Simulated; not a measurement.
# S8Pd2P2Na2, r2SCAN: a self-consistent calculation at fixed positions

Program: an electronic-structure code (development build), plane waves with its own PAW datasets. The cell is strained, with displaced atoms. It was generated, and needn't be a real material.

## Input

Lengths are in Å, energies in eV and positions fractional. Keys for the starting density, mixing and convergence are left out.

```yaml
crystal:
  lattice:
    - [-0.099399, 7.24048, 0.135496]
    - [7.404344, -0.099399, 0.162973]
    - [3.516084, 3.457147, -5.872677]
  atoms:
    - { symbol: S, position: [0.297116, 0.480627, 0.711679] }
    - { symbol: S, position: [0.497957, 0.996594, 0.726181] }
    - { symbol: S, position: [0.995113, 0.791949, 0.718538] }
    - { symbol: S, position: [0.803233, 0.287261, 0.718507] }
    - { symbol: S, position: [0.206461, 0.701189, 0.295297] }
    - { symbol: S, position: [0.005494, 0.226383, 0.272041] }
    - { symbol: S, position: [0.48996, 0.008581, 0.288144] }
    - { symbol: S, position: [0.690857, 0.502396, 0.292338] }
    - { symbol: Pd, position: [0.984132, 0.477932, 0.005861] }
    - { symbol: Pd, position: [0.490164, 0.991791, 0.035489] }
    - { symbol: P, position: [0.223554, 0.75619, 0.501671] }
    - { symbol: P, position: [0.758107, 0.24351, 0.476913] }
    - { symbol: Na, position: [0.25419, 0.270169, 0.494702] }
    - { symbol: Na, position: [0.728239, 0.76767, 0.487487] }
kpoints:
  mp_grid: { grid: [3, 3, 3], shift: [0.0, 0.5, 0.5] }
magnetization:
  spin_polarized: false
scf:
  occupations: { method: fermi_dirac }
  lower_state_search: "off"
hamiltonian:
  pseudopotentials: { kind: paw }
  xc: r2scan
basis:
  ecutwfc: 500
```

## Result

- Free energy: -25720.0538 eV per cell, -1837.1467 eV per atom (its zero depends on the PAW datasets)
- Energy extrapolated to zero smearing: -25720.0535 eV per cell
- Valence electrons: 112
- k-points at the start of the run: 14
- Spin: not polarised

Electrons near each atom are the smooth valence density's integral over a sphere (radii in Å: S 1.32, Pd 1.40, P 1.39, Na 1.40). The spheres may overlap, only waves up to 11 Å⁻¹ are summed, and the values aren't ionic charges.

| Atom | Electrons |
|---|---|
| S 1 | 5.35 |
| S 2 | 5.53 |
| S 3 | 5.67 |
| S 4 | 5.35 |
| S 5 | 5.78 |
| S 6 | 5.88 |
| S 7 | 5.92 |
| S 8 | 5.49 |
| Pd 9 | 17.59 |
| Pd 10 | 17.84 |
| P 11 | 6.01 |
| P 12 | 5.81 |
| Na 13 | 8.21 |
| Na 14 | 8.17 |

Long-wave Fourier components of the smooth valence density, as the integral over the cell of the density times exp(-iG·r), in electrons:

| h k l | d, Å | Re | Im |
|---|---|---|---|
| 0 1 0 | 6.432 | -0.32 | -2.35 |
| 1 0 0 | 6.308 | -0.90 | -0.04 |
| 0 1 1 | 6.177 | 0.37 | -4.02 |
| 1 0 1 | 6.097 | 1.38 | 4.68 |
| 0 0 1 | 6.014 | -0.37 | -5.16 |
| 1 -1 0 | 5.247 | -34.7 | 2.97 |
| 1 1 1 | 5.100 | -34.4 | -2.87 |
| 1 1 0 | 4.007 | -34.5 | -3.70 |
| 1 -1 1 | 3.962 | -34.4 | 1.96 |
| 1 -1 -1 | 3.945 | -34.1 | -5.07 |
| 1 1 2 | 3.782 | -33.2 | 2.81 |
| 0 2 1 | 3.698 | 36.8 | -0.77 |
| 2 0 1 | 3.617 | 36.8 | 3.86 |
| 0 1 -1 | 3.594 | 0.21 | 0.33 |

This state isn't known to be the ground state.
